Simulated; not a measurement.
# Be2N2Sb, r2SCAN: a self-consistent calculation at fixed positions

Program: an electronic-structure code (development build), plane waves with its own PAW datasets. The cell is a known structure type with other elements put in, then strained and with its atoms displaced. It was generated, and needn't be a real material.

## Input

Lengths are in Å, energies in eV and positions fractional. Keys for the starting density, mixing and convergence are left out.

```yaml
crystal:
  lattice:
    - [0.059663, 3.345521, 0.0468]
    - [3.388535, 0.059663, -0.042627]
    - [1.791553, 1.628535, -5.579501]
  atoms:
    - { symbol: Be, position: [0.342609, 0.338514, 0.307491] }
    - { symbol: Be, position: [0.665765, 0.652508, 0.688149] }
    - { symbol: "N", position: [0.748498, 0.252189, 0.500711] }
    - { symbol: "N", position: [0.248478, 0.749598, 0.497916] }
    - { symbol: Sb, position: [0.004742, 0.004395, 0.997841] }
kpoints:
  mp_grid: { grid: [6, 6, 3], shift: [0.0, 0.0, 0.0] }
magnetization:
  spin_polarized: false
scf:
  occupations: { method: gaussian, width: 0.0124 }
  lower_state_search: "off"
hamiltonian:
  pseudopotentials: { kind: paw }
  xc: r2scan
basis:
  ecutwfc: 500
```

## Result

- Free energy: -7450.6714 eV per cell, -1490.1343 eV per atom (its zero depends on the PAW datasets)
- Energy extrapolated to zero smearing: -7450.6713 eV per cell
- Valence electrons: 29
- k-points at the start of the run: 56
- Spin: not polarised

Electrons near each atom are the smooth valence density's integral over a sphere (radii in Å: Be 1.31, N 1.02, Sb 1.40). The spheres may overlap, only waves up to 11 Å⁻¹ are summed, and the values aren't ionic charges.

| Atom | Electrons |
|---|---|
| Be 1 | 1.96 |
| Be 2 | 1.99 |
| N 3 | 4.58 |
| N 4 | 4.58 |
| Sb 5 | 12.95 |

Long-wave Fourier components of the smooth valence density, as its integral over the cell times exp(-iG·r), in electrons:

| h k l | d, Å | Re | Im |
|---|---|---|---|
| 0 0 1 | 5.579 | 2.48 | 0.12 |
| 0 1 1 | 3.263 | 8.86 | -0.17 |
| 1 0 0 | 3.227 | 8.73 | -0.26 |
| 0 1 0 | 3.218 | 8.64 | -0.28 |
| 1 0 1 | 3.178 | 8.50 | -0.14 |
| 0 0 2 | 2.789 | 14.1 | 0.26 |
| 0 1 2 | 2.536 | 7.92 | 0.03 |
| 1 0 -1 | 2.522 | 8.06 | -0.35 |
| 0 1 -1 | 2.473 | 7.80 | -0.29 |
| 1 0 2 | 2.452 | 7.82 | -0.02 |
| 1 1 1 | 2.423 | 2.15 | -0.35 |
| 1 -1 0 | 2.337 | 2.00 | -0.12 |
| 1 1 0 | 2.224 | 11.2 | -0.36 |
| 1 1 2 | 2.221 | 11.3 | -0.14 |

This state isn't known to be the ground state.
